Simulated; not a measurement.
# K2F6RhNa, PBEsol: a self-consistent calculation at fixed positions

Program: an electronic-structure code (development build), plane waves with its own PAW datasets. The cell matches entry 1539957 of the Crystallography Open Database, at 1.022 times its volume per atom.

## Input

Lengths are in Å, energies in eV and positions fractional. Keys for the starting density, mixing and convergence are left out.

```yaml
crystal:
  lattice:
    - [0.0, 4.211207, 4.211207]
    - [4.211207, 0.0, 4.211207]
    - [4.211207, 4.211207, 0.0]
  atoms:
    - { symbol: K, position: [0.25, 0.25, 0.25] }
    - { symbol: K, position: [0.75, 0.75, 0.75] }
    - { symbol: F, position: [0.762, 0.238, 0.238] }
    - { symbol: F, position: [0.238, 0.762, 0.238] }
    - { symbol: F, position: [0.238, 0.762, 0.762] }
    - { symbol: F, position: [0.762, 0.238, 0.762] }
    - { symbol: F, position: [0.238, 0.238, 0.762] }
    - { symbol: F, position: [0.762, 0.762, 0.238] }
    - { symbol: Rh, position: [0.0, 0.0, 0.0] }
    - { symbol: Na, position: [0.5, 0.5, 0.5] }
kpoints:
  mp_grid: { grid: [4, 4, 4], shift: [0.0, 0.0, 0.0] }
magnetization:
  spin_polarized: false
scf:
  occupations: { method: fermi_dirac }
  lower_state_search: "off"
hamiltonian:
  pseudopotentials: { kind: paw }
  xc: pbesol
basis:
  ecutwfc: 420
```

## Result

- Free energy: -15656.2408 eV per cell, -1565.6241 eV per atom (its zero depends on the PAW datasets)
- Energy extrapolated to zero smearing: -15656.2407 eV per cell
- Valence electrons: 86
- k-points at the start of the run: 8
- Spin: not polarised

Electrons near each atom are the smooth valence density's integral over a sphere (radii in Å: K 1.40, F 0.96, Rh 1.40, Na 1.40). The spheres may overlap, only waves up to 11 Å⁻¹ are summed, and the values aren't ionic charges.

| Atom | Electrons |
|---|---|
| K 1 | 7.79 |
| K 2 | 7.79 |
| F 3 | 6.68 |
| F 4 | 6.68 |
| F 5 | 6.68 |
| F 6 | 6.68 |
| F 7 | 6.68 |
| F 8 | 6.68 |
| Rh 9 | 16.55 |
| Na 10 | 8.57 |

Long-wave Fourier components of the smooth valence density, as its integral over the cell times exp(-iG·r), in electrons:

| h k l | d, Å | Re | Im |
|---|---|---|---|
| 0 0 1 | 4.863 | 8.96 | 0.00 |
| 0 1 0 | 4.863 | 8.96 | 0.00 |
| 1 0 0 | 4.863 | 8.96 | 0.00 |
| 1 1 1 | 4.863 | 8.96 | 0.00 |
| 0 1 1 | 4.211 | 20.3 | 0.00 |
| 1 0 1 | 4.211 | 20.3 | 0.00 |
| 1 1 0 | 4.211 | 20.3 | 0.00 |
| 0 1 -1 | 2.978 | 16.4 | 0.00 |
| 1 0 -1 | 2.978 | 16.4 | 0.00 |
| 1 1 2 | 2.978 | 16.4 | 0.00 |
| 1 2 1 | 2.978 | 16.4 | 0.00 |
| 1 -1 0 | 2.978 | 16.4 | 0.00 |
| 2 1 1 | 2.978 | 16.4 | 0.00 |
| 0 1 2 | 2.539 | 2.14 | 0.00 |

This state isn't known to be the ground state.
